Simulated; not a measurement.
# PrH, PBE: a self-consistent calculation at fixed positions

Program: an electronic-structure code (development build), plane waves with its own PAW datasets. The cell is a known structure type with other elements put in, then strained and with its atoms displaced. It was generated, and needn't be a real material.

## Input

Lengths are in Å, energies in eV and positions fractional. Keys for the starting density, mixing and convergence are left out.

```yaml
crystal:
  lattice:
    - [3.289959, 0.141555, -0.024387]
    - [0.141555, 3.215564, -0.022061]
    - [-0.024387, -0.022061, 3.361155]
  atoms:
    - { symbol: Pr, position: [0.528553, 0.643709, 0.529067] }
    - { symbol: H, position: [0.100033, 0.996096, 0.003418] }
kpoints:
  mp_grid: { grid: [6, 6, 5], shift: [0.0, 0.5, 0.5] }
magnetization:
  spin_polarized: false
scf:
  occupations: { method: fermi_dirac }
  lower_state_search: "off"
hamiltonian:
  pseudopotentials: { kind: paw }
  xc: pbe
basis:
  ecutwfc: 420
```

## Result

- Free energy: -6949.8502 eV per cell, -3474.9251 eV per atom (its zero depends on the PAW datasets)
- Energy extrapolated to zero smearing: -6949.6736 eV per cell
- Valence electrons: 14
- k-points at the start of the run: 90
- Spin: not polarised

Electrons near each atom are the smooth valence density's integral over a sphere (radii in Å: Pr 1.40, H 0.66). The spheres may overlap, only waves up to 11 Å⁻¹ are summed, and the values aren't ionic charges.

| Atom | Electrons |
|---|---|
| Pr 1 | 10.58 |
| H 2 | 0.59 |

Long-wave Fourier components of the smooth valence density, as its integral over the cell times exp(-iG·r), in electrons:

| h k l | d, Å | Re | Im |
|---|---|---|---|
| 0 0 1 | 3.361 | -5.64 | 1.18 |
| 1 0 0 | 3.280 | -5.60 | 0.65 |
| 0 1 0 | 3.206 | -3.00 | 4.83 |
| 1 1 0 | 2.399 | 2.25 | -3.66 |
| 1 0 -1 | 2.364 | 4.15 | -0.33 |
| 0 1 -1 | 2.334 | 3.24 | -2.32 |
| 1 0 1 | 2.331 | 3.79 | -1.62 |
| 0 1 1 | 2.305 | 2.16 | -3.07 |
| 1 -1 0 | 2.200 | 2.73 | 1.77 |
| 1 1 -1 | 1.971 | -1.10 | 1.59 |
| 1 1 1 | 1.935 | -0.35 | 1.86 |
| 1 -1 -1 | 1.841 | -0.88 | -1.64 |
| 1 -1 1 | 1.840 | -1.31 | -1.15 |
| 0 0 2 | 1.680 | 1.48 | -0.46 |

This state isn't known to be the ground state.
